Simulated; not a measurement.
# Lu2, r2SCAN: a self-consistent calculation at fixed positions

Program: an electronic-structure code (development build), plane waves with its own PAW datasets. The cell matches entry 9010998 of the Crystallography Open Database, at 1.046 times its volume per atom.

## Input

Lengths are in Å, energies in eV and positions fractional. Keys for the starting density, mixing and convergence are left out.

```yaml
crystal:
  lattice:
    - [1.778048, 3.079666, 0.0]
    - [-1.778048, 3.079666, 0.0]
    - [0.0, 0.0, 5.634875]
  atoms:
    - { symbol: Lu, position: [0.33333, 0.33334, 0.25] }
    - { symbol: Lu, position: [0.66666, 0.66667, 0.75] }
kpoints:
  mp_grid: { grid: [6, 6, 3], shift: [0.0, 0.0, 0.5] }
magnetization:
  spin_polarized: false
scf:
  occupations: { method: gaussian, width: 0.0141 }
  lower_state_search: "off"
hamiltonian:
  pseudopotentials: { kind: paw }
  xc: r2scan
basis:
  ecutwfc: 500
```

## Result

- Free energy: -29487.3903 eV per cell, -14743.6951 eV per atom (its zero depends on the PAW datasets)
- Energy extrapolated to zero smearing: -29487.3898 eV per cell
- Valence electrons: 50
- k-points at the start of the run: 14
- Spin: not polarised

Electrons near each atom are the smooth valence density's integral over a sphere (radii in Å: Lu 1.40). The spheres may overlap, only waves up to 11 Å⁻¹ are summed, and the values aren't ionic charges.

| Atom | Electrons |
|---|---|
| Lu 1 | 22.78 |
| Lu 2 | 22.78 |

Long-wave Fourier components of the smooth valence density, as its integral over the cell times exp(-iG·r), in electrons:

| h k l | d, Å | Re | Im |
|---|---|---|---|
| 0 1 0 | 3.080 | -17.4 | 0.00 |
| 1 0 0 | 3.080 | -17.4 | 0.00 |
| 1 1 0 | 3.080 | -17.4 | 0.00 |
| 0 0 2 | 2.817 | -32.9 | 0.00 |
| 0 1 1 | 2.702 | -27.8 | 0.00 |
| 0 1 -1 | 2.702 | 27.8 | 0.00 |
| 1 0 1 | 2.702 | -27.8 | 0.00 |
| 1 0 -1 | 2.702 | 27.8 | 0.00 |
| 1 1 1 | 2.702 | 27.8 | 0.00 |
| 1 1 -1 | 2.702 | -27.8 | 0.00 |
| 0 1 2 | 2.079 | 13.2 | 0.00 |
| 0 1 -2 | 2.079 | 13.2 | 0.00 |
| 1 0 2 | 2.079 | 13.2 | 0.00 |
| 1 0 -2 | 2.079 | 13.2 | 0.00 |

This state isn't known to be the ground state.
